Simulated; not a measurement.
# Tl3Se3As, a composed functional: a self-consistent calculation at fixed positions

Program: an electronic-structure code (development build), plane waves with its own PAW datasets. The cell is strained, with displaced atoms. It was generated, and needn't be a real material.

## Input

Lengths are in Å, energies in eV and positions fractional. Keys for the starting density, mixing and convergence are left out.

```yaml
crystal:
  lattice:
    - [5.11248, 2.975217, 2.458143]
    - [-5.007469, 2.875328, 2.359346]
    - [-0.034001, -5.87801, 2.441824]
  atoms:
    - { symbol: Tl, position: [0.181727, 0.208323, 0.572506] }
    - { symbol: Tl, position: [0.585835, 0.237205, 0.198817] }
    - { symbol: Tl, position: [0.220642, 0.608511, 0.222828] }
    - { symbol: Se, position: [0.662907, 0.665032, 0.048554] }
    - { symbol: Se, position: [0.046717, 0.651915, 0.652068] }
    - { symbol: Se, position: [0.685294, 0.084728, 0.655304] }
    - { symbol: As, position: [0.771268, 0.752559, 0.758415] }
kpoints:
  mp_grid: { grid: [3, 3, 3], shift: [0.5, 0.5, 0.0] }
magnetization:
  spin_polarized: false
scf:
  occupations: { method: fermi_dirac }
  lower_state_search: "off"
hamiltonian:
  pseudopotentials: { kind: paw }
  xc: { exchange: r2scan, correlation: pbesol }
basis:
  ecutwfc: 500
```

## Result

- Free energy: -55741.9406 eV per cell, -7963.1344 eV per atom (its zero depends on the PAW datasets)
- Energy extrapolated to zero smearing: -55741.8921 eV per cell
- Valence electrons: 102
- k-points at the start of the run: 14
- Spin: not polarised

Electrons near each atom are the smooth valence density's integral over a sphere (radii in Å: Tl 1.40, Se 1.40, As 1.40). The spheres may overlap, only waves up to 11 Å⁻¹ are summed, and the values aren't ionic charges.

| Atom | Electrons |
|---|---|
| Tl 1 | 11.13 |
| Tl 2 | 11.15 |
| Tl 3 | 11.13 |
| Se 4 | 15.03 |
| Se 5 | 15.09 |
| Se 6 | 14.91 |
| As 7 | 14.19 |

Long-wave Fourier components of the smooth valence density, as the integral over the cell of the density times exp(-iG·r), in electrons:

| h k l | d, Å | Re | Im |
|---|---|---|---|
| 1 0 0 | 5.648 | -0.48 | 19.6 |
| 0 0 1 | 5.621 | -6.30 | 16.4 |
| 0 1 0 | 5.516 | -7.52 | 15.6 |
| 1 0 -1 | 5.120 | -0.48 | -3.04 |
| 1 -1 0 | 5.059 | 0.72 | -1.61 |
| 0 1 -1 | 5.033 | -0.75 | 2.33 |
| 1 -1 1 | 3.765 | 13.1 | 3.75 |
| 1 -1 -1 | 3.755 | 13.6 | -7.98 |
| 1 1 -1 | 3.750 | 10.7 | 6.14 |
| 1 0 1 | 3.374 | -28.6 | 27.1 |
| 1 1 0 | 3.346 | -17.1 | 22.6 |
| 0 1 1 | 3.342 | -19.7 | 23.8 |
| 2 0 -1 | 3.052 | -2.34 | 6.81 |
| 2 -1 0 | 3.043 | -2.28 | 7.47 |

This state isn't known to be the ground state.
